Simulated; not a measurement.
# S2ErRb, r2SCAN: a self-consistent calculation at fixed positions

Program: an electronic-structure code (development build), plane waves with its own PAW datasets. The cell is a known structure type with other elements put in, at an estimated volume. It was generated, and needn't be a real material.

## Input

Lengths are in Å, energies in eV and positions fractional. Keys for the starting density, mixing and convergence are left out.

```yaml
crystal:
  lattice:
    - [4.011964, 0.0, 0.0]
    - [-2.005982, 3.474466, 0.0]
    - [0.0, -2.316307, 7.589778]
  atoms:
    - { symbol: S, position: [0.2322, 0.4644, 0.6966] }
    - { symbol: S, position: [0.7678, 0.5356, 0.3034] }
    - { symbol: Er, position: [0.5, 0.0, 0.5] }
    - { symbol: Rb, position: [0.0, 0.0, 0.0] }
kpoints:
  mp_grid: { grid: [5, 5, 3], shift: [0.0, 0.0, 0.0] }
magnetization:
  spin_polarized: false
scf:
  occupations: { method: fermi_dirac, width: 0.1317 }
  lower_state_search: standard
hamiltonian:
  pseudopotentials: { kind: paw }
  xc: r2scan
basis:
  ecutwfc: 500
```

## Result

- Free energy: -17194.1842 eV per cell, -4298.5461 eV per atom (its zero depends on the PAW datasets)
- Energy extrapolated to zero smearing: -17193.9249 eV per cell
- Valence electrons: 43
- k-points at the start of the run: 24
- Spin: not polarised

Electrons near each atom are the smooth valence density's integral over a sphere (radii in Å: S 1.32, Er 1.40, Rb 1.40). The spheres may overlap, only waves up to 11 Å⁻¹ are summed, and the values aren't ionic charges.

| Atom | Electrons |
|---|---|
| S 1 | 5.39 |
| S 2 | 5.39 |
| Er 3 | 19.87 |
| Rb 4 | 7.50 |

Long-wave Fourier components of the smooth valence density, as its integral over the cell times exp(-iG·r), in electrons:

| h k l | d, Å | Re | Im |
|---|---|---|---|
| 0 0 1 | 7.590 | -16.0 | 0.00 |
| 0 0 2 | 3.795 | 15.9 | 0.00 |
| 0 1 -1 | 3.435 | -9.97 | 0.00 |
| 1 0 0 | 3.435 | -9.98 | 0.00 |
| 1 -1 0 | 3.435 | -9.98 | 0.00 |
| 0 1 0 | 3.323 | 13.9 | 0.00 |
| 1 0 -1 | 3.323 | 13.9 | 0.00 |
| 1 -1 1 | 3.323 | 13.9 | 0.00 |
| 0 1 -2 | 2.966 | 23.3 | 0.00 |
| 1 0 1 | 2.966 | 23.3 | 0.00 |
| 1 -1 -1 | 2.966 | 23.3 | 0.00 |
| 0 1 1 | 2.762 | -7.54 | 0.00 |
| 1 0 -2 | 2.762 | -7.54 | 0.00 |
| 1 -1 2 | 2.762 | -7.54 | 0.00 |

This state isn't known to be the ground state.
